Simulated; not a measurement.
# Ga4Cu2, a composed functional: a self-consistent calculation at fixed positions

Program: an electronic-structure code (development build), plane waves with its own PAW datasets. The cell is strained, with displaced atoms. It was generated, and needn't be a real material.

## Input

Lengths are in Å, energies in eV and positions fractional. Keys for the starting density, mixing and convergence are left out.

```yaml
crystal:
  lattice:
    - [5.605106, -0.002115, 0.04324]
    - [-0.001057, 2.829756, 0.00031]
    - [0.044607, 0.000639, 5.479401]
  atoms:
    - { symbol: Ga, position: [0.244259, 0.534274, 0.316697] }
    - { symbol: Ga, position: [0.756197, 0.525085, 0.298272] }
    - { symbol: Ga, position: [0.249063, 0.466607, 0.721663] }
    - { symbol: Ga, position: [0.767742, 0.415649, 0.688345] }
    - { symbol: Cu, position: [0.007603, 0.9977, 0.000134], spin: 1.0 }
    - { symbol: Cu, position: [0.524451, 0.981634, 0.961235], spin: 1.0 }
kpoints:
  mp_grid: { grid: [2, 4, 2], shift: [0, 0, 0] }
magnetization:
  spin_polarized: true
scf:
  occupations: { method: fermi_dirac, width: 0.0131 }
hamiltonian:
  pseudopotentials: { kind: paw }
  xc: { preset: r2scan0, exx: 0.087 }
basis:
  ecutwfc: 500
```

## Result

The hybrid ran on the mesh above. Its free energy and density were then corrected to a 3×6×4 mesh, by adding the change that an r2SCAN run showed between the two meshes.

- Free energy: -28419.8745 eV per cell, -4736.6457 eV per atom (its zero depends on the PAW datasets)
- Valence electrons: 90
- k-points at the start of the run: 12
- Spin: collinear, with every site's spin moment under 0.01 μB

Electrons near each atom are the smooth valence density's integral over a sphere (radii in Å: Ga 1.40, Cu 1.40). The spheres may overlap, only waves up to 11 Å⁻¹ are summed, and the values aren't ionic charges.

| Atom | Electrons |
|---|---|
| Ga 1 | 12.17 |
| Ga 2 | 12.33 |
| Ga 3 | 12.40 |
| Ga 4 | 12.40 |
| Cu 5 | 18.87 |
| Cu 6 | 18.75 |

Long-wave Fourier components of the smooth valence density, as its integral over the cell times exp(-iG·r), in electrons:

| h k l | d, Å | Re | Im |
|---|---|---|---|
| 1 0 0 | 5.605 | 2.39 | 1.77 |
| 0 0 1 | 5.479 | 19.8 | 4.68 |
| 1 0 1 | 3.949 | 0.44 | -2.78 |
| 1 0 -1 | 3.887 | -0.56 | 4.16 |
| 0 1 0 | 2.830 | -5.18 | -1.20 |
| 2 0 0 | 2.802 | -7.20 | -3.76 |
| 0 0 2 | 2.739 | -0.67 | 8.83 |
| 1 -1 0 | 2.527 | -3.88 | 3.98 |
| 1 1 0 | 2.525 | 1.44 | 0.61 |
| 0 1 1 | 2.514 | 43.9 | 6.23 |
| 0 1 -1 | 2.514 | 28.0 | -1.33 |
| 2 0 1 | 2.511 | 35.3 | -2.97 |
| 2 0 -1 | 2.479 | 36.0 | -8.60 |
| 1 0 2 | 2.477 | 3.75 | -4.64 |

This state isn't known to be the ground state.
